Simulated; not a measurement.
# MgInF5, PBE: a self-consistent calculation at fixed positions

Program: an electronic-structure code (development build), plane waves with its own PAW datasets. The cell is a known structure type with other elements put in, at an estimated volume. It was generated, and needn't be a real material.

## Input

Lengths are in Å, energies in eV and positions fractional. Keys for the starting density, mixing and convergence are left out.

```yaml
crystal:
  lattice:
    - [0.0, 0.0, 3.653165]
    - [3.746994, -3.156693, 1.826582]
    - [3.746994, 3.156693, -1.826582]
  atoms:
    - { symbol: Mg, position: [0.0, 0.0, 0.0] }
    - { symbol: In, position: [0.0, 0.5, 0.5] }
    - { symbol: F, position: [0.0, 0.74, 0.74] }
    - { symbol: F, position: [0.0, 0.26, 0.26] }
    - { symbol: F, position: [0.5, 0.5, 0.5] }
    - { symbol: F, position: [0.71, 0.79, 0.21] }
    - { symbol: F, position: [0.29, 0.21, 0.79] }
kpoints:
  mp_grid: { grid: [6, 4, 4], shift: [0.5, 0.5, 0.5] }
magnetization:
  spin_polarized: false
scf:
  occupations: { method: fermi_dirac, width: 0.1404 }
  lower_state_search: "off"
hamiltonian:
  pseudopotentials: { kind: paw }
  xc: pbe
basis:
  ecutwfc: 420
```

## Result

- Free energy: -11564.4762 eV per cell, -1652.0680 eV per atom (its zero depends on the PAW datasets)
- Energy extrapolated to zero smearing: -11564.4762 eV per cell
- Valence electrons: 58
- k-points at the start of the run: 30
- Spin: not polarised

Electrons near each atom are the smooth valence density's integral over a sphere (radii in Å: Mg 1.40, In 1.40, F 0.96). The spheres may overlap, only waves up to 11 Å⁻¹ are summed, and the values aren't ionic charges.

| Atom | Electrons |
|---|---|
| Mg 1 | 9.20 |
| In 2 | 14.06 |
| F 3 | 6.87 |
| F 4 | 6.87 |
| F 5 | 6.97 |
| F 6 | 6.84 |
| F 7 | 6.84 |

Long-wave Fourier components of the smooth valence density, as its integral over the cell times exp(-iG·r), in electrons:

| h k l | d, Å | Re | Im |
|---|---|---|---|
| 0 0 1 | 4.828 | -5.80 | 0.00 |
| 0 1 0 | 4.828 | -5.80 | 0.00 |
| 0 1 1 | 3.747 | 22.4 | 0.00 |
| 1 0 -1 | 3.284 | -7.35 | 0.00 |
| 1 1 0 | 3.284 | -7.35 | 0.00 |
| 1 1 -1 | 3.162 | 17.9 | 0.00 |
| 1 0 0 | 3.162 | 17.9 | 0.00 |
| 0 1 -1 | 3.157 | 22.2 | 0.00 |
| 1 0 -2 | 2.417 | -4.14 | 0.00 |
| 1 1 1 | 2.417 | -4.14 | 0.00 |
| 1 2 0 | 2.417 | -4.14 | 0.00 |
| 1 -1 -1 | 2.417 | -4.14 | 0.00 |
| 0 0 2 | 2.414 | -0.51 | 0.00 |
| 0 2 0 | 2.414 | -0.51 | 0.00 |

This state isn't known to be the ground state.
